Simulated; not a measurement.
# Pb2PrH2, PBE: a self-consistent calculation at fixed positions

Program: an electronic-structure code (development build), plane waves with its own PAW datasets. The cell is a known structure type with other elements put in, then strained and with its atoms displaced. It was generated, and needn't be a real material.

## Input

Lengths are in Å, energies in eV and positions fractional. Keys for the starting density, mixing and convergence are left out.

```yaml
crystal:
  lattice:
    - [0.045707, 4.431538, 0.010911]
    - [4.541689, 0.045707, -0.02886]
    - [2.33124, 2.224429, -5.89866]
  atoms:
    - { symbol: Pb, position: [0.410598, 0.378033, 0.223824] }
    - { symbol: Pb, position: [0.591354, 0.65144, 0.756392] }
    - { symbol: Pr, position: [0.921831, 0.040936, 0.977327], spin: 2.0 }
    - { symbol: H, position: [0.70479, 0.281245, 0.529272] }
    - { symbol: H, position: [0.157532, 0.714007, 0.537432] }
kpoints:
  mp_grid: { grid: [4, 4, 3], shift: [0.5, 0.0, 0.5] }
magnetization:
  spin_polarized: true
scf:
  occupations: { method: fermi_dirac, width: 0.1261 }
hamiltonian:
  pseudopotentials: { kind: paw }
  xc: pbe
basis:
  ecutwfc: 420
```

## Result

- Free energy: -30776.7694 eV per cell, -6155.3539 eV per atom (its zero depends on the PAW datasets)
- Energy extrapolated to zero smearing: -30776.6119 eV per cell
- Valence electrons: 43
- k-points at the start of the run: 24
- Spin: collinear
- Total spin moment of the cell: about 2.4 μB

Electrons near each atom are the smooth valence density's integral over a sphere (radii in Å: Pb 1.40, Pr 1.40, H 0.66). The spheres may overlap, only waves up to 11 Å⁻¹ are summed, and the values aren't ionic charges. The spin moments are the program's own, from other spheres that don't overlap.

| Atom | Electrons | Spin moment, μB |
|---|---|---|
| Pb 1 | 12.09 | 0.00 |
| Pb 2 | 12.07 | 0.00 |
| Pr 3 | 10.43 | 2.30 |
| H 4 | 0.50 | -0.01 |
| H 5 | 0.51 | -0.01 |

Long-wave Fourier components of the smooth valence density, as its integral over the cell times exp(-iG·r), in electrons:

| h k l | d, Å | Re | Im |
|---|---|---|---|
| 0 0 1 | 5.889 | 10.5 | 1.92 |
| 0 1 1 | 4.255 | -7.96 | -0.50 |
| 0 1 0 | 4.219 | -5.46 | -0.89 |
| 1 0 0 | 4.154 | -9.33 | 3.99 |
| 1 0 1 | 4.140 | -6.01 | 4.05 |
| 1 1 1 | 3.204 | 20.2 | 1.33 |
| 1 -1 0 | 3.139 | 17.8 | 4.72 |
| 0 1 2 | 2.989 | 12.7 | 0.45 |
| 0 1 -1 | 2.951 | 15.4 | -3.66 |
| 1 0 -1 | 2.946 | 11.6 | 1.39 |
| 0 0 2 | 2.945 | -7.51 | -0.78 |
| 1 0 2 | 2.931 | 14.4 | 5.20 |
| 1 1 2 | 2.821 | 6.57 | 2.63 |
| 1 1 0 | 2.808 | 8.06 | 1.47 |

This state isn't known to be the ground state. An open f shell has many self-consistent states, and a run often ends in a higher one.
